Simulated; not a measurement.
# Pt2Si2La, a composed functional: a self-consistent calculation at fixed positions

Program: an electronic-structure code (development build), plane waves with its own PAW datasets. The cell is a known structure type with other elements put in, at an estimated volume. It was generated, and needn't be a real material.

## Input

Lengths are in Å, energies in eV and positions fractional. Keys for the starting density, mixing and convergence are left out.

```yaml
crystal:
  lattice:
    - [0.0, 4.230131, 0.0]
    - [4.230131, 0.0, 0.0]
    - [2.115065, 2.115065, -5.067142]
  atoms:
    - { symbol: Pt, position: [0.75, 0.25, 0.5] }
    - { symbol: Pt, position: [0.25, 0.75, 0.5] }
    - { symbol: Si, position: [0.375, 0.375, 0.25] }
    - { symbol: Si, position: [0.625, 0.625, 0.75] }
    - { symbol: La, position: [0.0, 0.0, 0.0] }
kpoints:
  mp_grid: { grid: [5, 5, 4], shift: [0.0, 0.0, 0.0] }
magnetization:
  spin_polarized: false
scf:
  occupations: { method: fermi_dirac }
  lower_state_search: "off"
hamiltonian:
  pseudopotentials: { kind: paw }
  xc: { exchange: rpbe, correlation: lyp }
basis:
  ecutwfc: 420
```

## Result

- Free energy: -32582.8374 eV per cell, -6516.5675 eV per atom (its zero depends on the PAW datasets)
- Energy extrapolated to zero smearing: -32582.7881 eV per cell
- Valence electrons: 55
- k-points at the start of the run: 33
- Spin: not polarised

Electrons near each atom are the smooth valence density's integral over a sphere (radii in Å: Pt 1.40, Si 1.40, La 1.40). The spheres may overlap, only waves up to 11 Å⁻¹ are summed, and the values aren't ionic charges.

| Atom | Electrons |
|---|---|
| Pt 1 | 17.24 |
| Pt 2 | 17.24 |
| Si 3 | 3.76 |
| Si 4 | 3.76 |
| La 5 | 8.27 |

Long-wave Fourier components of the smooth valence density, as its integral over the cell times exp(-iG·r), in electrons:

| h k l | d, Å | Re | Im |
|---|---|---|---|
| 0 0 1 | 5.067 | -22.4 | 0.00 |
| 1 0 1 | 3.904 | 3.10 | 0.00 |
| 0 1 0 | 3.904 | 3.11 | 0.00 |
| 0 1 1 | 3.904 | 3.10 | 0.00 |
| 1 0 0 | 3.904 | 3.11 | 0.00 |
| 1 1 1 | 2.991 | -15.7 | 0.00 |
| 1 -1 0 | 2.991 | -15.7 | 0.00 |
| 0 1 2 | 2.640 | 4.09 | 0.00 |
| 0 1 -1 | 2.640 | 4.09 | 0.00 |
| 1 0 2 | 2.640 | 4.09 | 0.00 |
| 1 0 -1 | 2.640 | 4.09 | 0.00 |
| 1 1 0 | 2.576 | 21.5 | 0.00 |
| 1 1 2 | 2.576 | 21.5 | 0.00 |
| 1 -1 1 | 2.576 | 21.5 | 0.00 |

This state isn't known to be the ground state.
